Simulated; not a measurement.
# Lu2Br2O2, r2SCAN: a self-consistent calculation at fixed positions

Program: an electronic-structure code (development build), plane waves with its own PAW datasets. The cell is strained, with displaced atoms. It was generated, and needn't be a real material.

## Input

Lengths are in Å, energies in eV and positions fractional. Keys for the starting density, mixing and convergence are left out.

```yaml
crystal:
  lattice:
    - [3.821528, 0.006072, 0.004041]
    - [0.006072, 3.776718, 0.052301]
    - [0.008968, 0.11606, 8.425393]
  atoms:
    - { symbol: Lu, position: [0.710028, 0.743566, 0.363683] }
    - { symbol: Lu, position: [0.257509, 0.268609, 0.615628] }
    - { symbol: Br, position: [0.233932, 0.256498, 0.17908] }
    - { symbol: Br, position: [0.77391, 0.726005, 0.827718] }
    - { symbol: O, position: [0.722937, 0.253247, 0.491147] }
    - { symbol: O, position: [0.260932, 0.767039, 0.511224] }
kpoints:
  mp_grid: { grid: [5, 5, 2], shift: [0.0, 0.5, 0.5] }
magnetization:
  spin_polarized: false
scf:
  occupations: { method: fermi_dirac }
  lower_state_search: "off"
hamiltonian:
  pseudopotentials: { kind: paw }
  xc: r2scan
basis:
  ecutwfc: 500
```

## Result

- Free energy: -36223.4519 eV per cell, -6037.2420 eV per atom (its zero depends on the PAW datasets)
- Energy extrapolated to zero smearing: -36223.4519 eV per cell
- Valence electrons: 76
- k-points at the start of the run: 25
- Spin: not polarised

Electrons near each atom are the smooth valence density's integral over a sphere (radii in Å: Lu 1.40, Br 1.40, O 0.95). The spheres may overlap, only waves up to 11 Å⁻¹ are summed, and the values aren't ionic charges.

| Atom | Electrons |
|---|---|
| Lu 1 | 23.01 |
| Lu 2 | 23.20 |
| Br 3 | 6.14 |
| Br 4 | 6.12 |
| O 5 | 5.86 |
| O 6 | 5.87 |

Long-wave Fourier components of the smooth valence density, as its integral over the cell times exp(-iG·r), in electrons:

| h k l | d, Å | Re | Im |
|---|---|---|---|
| 0 0 1 | 8.423 | -38.8 | -2.10 |
| 0 0 2 | 4.212 | 4.85 | 0.07 |
| 1 0 0 | 3.821 | -5.91 | -0.67 |
| 0 1 0 | 3.776 | -3.37 | 0.04 |
| 1 0 1 | 3.483 | 25.2 | 5.39 |
| 0 1 1 | 3.481 | 20.3 | 0.61 |
| 1 0 -1 | 3.477 | -14.6 | -0.81 |
| 0 1 -1 | 3.410 | -17.6 | 2.96 |
| 0 1 2 | 2.851 | -35.5 | -3.21 |
| 1 0 2 | 2.833 | -38.7 | -7.35 |
| 1 0 -2 | 2.827 | 36.7 | -0.85 |
| 0 0 3 | 2.808 | 9.97 | 5.19 |
| 0 1 -2 | 2.773 | 35.8 | -5.05 |
| 1 1 0 | 2.690 | -27.4 | -2.25 |

This state isn't known to be the ground state.
